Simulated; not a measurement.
# F2La2S2, r2SCAN: a self-consistent calculation at fixed positions

Program: an electronic-structure code (development build), plane waves with its own PAW datasets. The cell is disordered. It was generated, and needn't be a real material.

## Input

Lengths are in Å, energies in eV and positions fractional. Keys for the starting density, mixing and convergence are left out.

```yaml
crystal:
  lattice:
    - [4.987665, 0.205515, -0.619971]
    - [0.597031, 5.10423, 0.28354]
    - [-1.499477, -0.57452, 4.726445]
  atoms:
    - { symbol: F, position: [0.151533, 0.435939, 0.378768] }
    - { symbol: F, position: [0.011134, 0.143982, 0.448606] }
    - { symbol: La, position: [0.843951, 0.067499, 0.880142] }
    - { symbol: La, position: [0.60712, 0.550491, 0.310557] }
    - { symbol: S, position: [0.367808, 0.089259, 0.353458] }
    - { symbol: S, position: [0.199225, 0.78615, 0.583144] }
kpoints:
  mp_grid: { grid: [4, 4, 4], shift: [0.5, 0.0, 0.0] }
magnetization:
  spin_polarized: false
scf:
  occupations: { method: fermi_dirac }
  lower_state_search: "off"
hamiltonian:
  pseudopotentials: { kind: paw }
  xc: r2scan
basis:
  ecutwfc: 500
```

## Result

- Free energy: -15960.3118 eV per cell, -2660.0520 eV per atom (its zero depends on the PAW datasets)
- Energy extrapolated to zero smearing: -15960.2585 eV per cell
- Valence electrons: 48
- k-points at the start of the run: 32
- Spin: not polarised

Electrons near each atom are the smooth valence density's integral over a sphere (radii in Å: F 0.96, La 1.40, S 1.32). The spheres may overlap, only waves up to 11 Å⁻¹ are summed, and the values aren't ionic charges.

| Atom | Electrons |
|---|---|
| F 1 | 6.83 |
| F 2 | 6.84 |
| La 3 | 8.27 |
| La 4 | 8.22 |
| S 5 | 5.75 |
| S 6 | 5.46 |

Long-wave Fourier components of the smooth valence density, as its integral over the cell times exp(-iG·r), in electrons:

| h k l | d, Å | Re | Im |
|---|---|---|---|
| 0 1 0 | 5.086 | 2.74 | -6.24 |
| 1 0 0 | 4.534 | 6.76 | -2.92 |
| 0 0 1 | 4.529 | -14.4 | -9.18 |
| 1 0 -1 | 4.176 | 0.56 | 5.95 |
| 1 1 0 | 3.606 | 5.59 | -3.96 |
| 1 1 -1 | 3.486 | 7.68 | -0.96 |
| 0 1 -1 | 3.449 | 6.41 | -5.82 |
| 0 1 1 | 3.319 | -0.16 | 10.0 |
| 1 -1 0 | 3.200 | 4.27 | 8.01 |
| 1 -1 -1 | 3.019 | -0.75 | 2.43 |
| 1 0 1 | 2.697 | -7.48 | 8.51 |
| 0 2 0 | 2.543 | 5.63 | -6.06 |
| 2 0 -1 | 2.475 | 2.39 | 8.87 |
| 1 0 -2 | 2.473 | 5.76 | -6.02 |

This state isn't known to be the ground state.
